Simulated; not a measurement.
# W2O4, PBE with spin-orbit coupling: a self-consistent calculation at fixed positions

Program: an electronic-structure code (development build), plane waves with its own PAW datasets. The cell is a known structure type with other elements put in, then strained and with its atoms displaced. It was generated, and needn't be a real material.

## Input

Lengths are in Å, energies in eV and positions fractional. Keys for the starting density, mixing and convergence are left out.

```yaml
crystal:
  lattice:
    - [4.617508, -0.022082, 0.004628]
    - [-0.022082, 4.65131, 0.001023]
    - [0.002982, 0.000659, 2.992199]
  atoms:
    - { symbol: W, position: [0.000844, 0.005245, 0.001972], spin: 1, spin_axis: [0.001, 0.00022, 1.0] }
    - { symbol: W, position: [0.49889, 0.500309, 0.511756], spin: 1, spin_axis: [0.001, 0.00022, 1.0] }
    - { symbol: O, position: [0.309219, 0.313023, 2.6e-05] }
    - { symbol: O, position: [0.188238, 0.803246, 0.495945] }
    - { symbol: O, position: [0.711684, 0.690178, 0.988381] }
    - { symbol: O, position: [0.809411, 0.191468, 0.497068] }
kpoints:
  mp_grid: { grid: [4, 4, 6], shift: [0.0, 0.0, 0.5] }
magnetization:
  noncollinear: true
  spin_orbit: true
scf:
  occupations: { method: fermi_dirac }
hamiltonian:
  pseudopotentials: { kind: paw_fr }
  xc: pbe
basis:
  ecutwfc: 420
```

## Result

- Free energy: -23088.1396 eV per cell, -3848.0233 eV per atom (its zero depends on the PAW datasets)
- Energy extrapolated to zero smearing: -23088.0770 eV per cell
- Valence electrons: 52
- k-points at the start of the run: 96
- Spin: spinor wavefunctions, with every site's spin moment under 0.01 μB

Electrons near each atom are the smooth valence density's integral over a sphere (radii in Å: W 1.40, O 0.95). The spheres may overlap, only waves up to 11 Å⁻¹ are summed, and the values aren't ionic charges.

| Atom | Electrons |
|---|---|
| W 1 | 13.37 |
| W 2 | 13.28 |
| O 3 | 5.91 |
| O 4 | 5.87 |
| O 5 | 5.88 |
| O 6 | 5.89 |

Long-wave Fourier components of the smooth valence density, as its integral over the cell times exp(-iG·r), in electrons:

| h k l | d, Å | Re | Im |
|---|---|---|---|
| 0 1 0 | 4.651 | -0.35 | -0.20 |
| 1 0 0 | 4.617 | 0.75 | 0.12 |
| 1 -1 0 | 3.293 | 18.2 | -0.17 |
| 1 1 0 | 3.261 | 17.9 | 0.51 |
| 0 0 1 | 2.992 | 0.00 | 0.58 |
| 0 1 1 | 2.517 | 5.86 | -0.91 |
| 0 1 -1 | 2.516 | 6.35 | 0.46 |
| 1 0 1 | 2.513 | 6.17 | -0.52 |
| 1 0 -1 | 2.509 | 6.75 | 0.78 |
| 0 2 0 | 2.326 | -0.33 | -0.44 |
| 2 0 0 | 2.309 | -0.76 | 0.73 |
| 1 -1 1 | 2.216 | 12.0 | 0.34 |
| 1 -1 -1 | 2.213 | 11.9 | -1.02 |
| 1 1 1 | 2.207 | -11.9 | -0.03 |

This state isn't known to be the ground state.
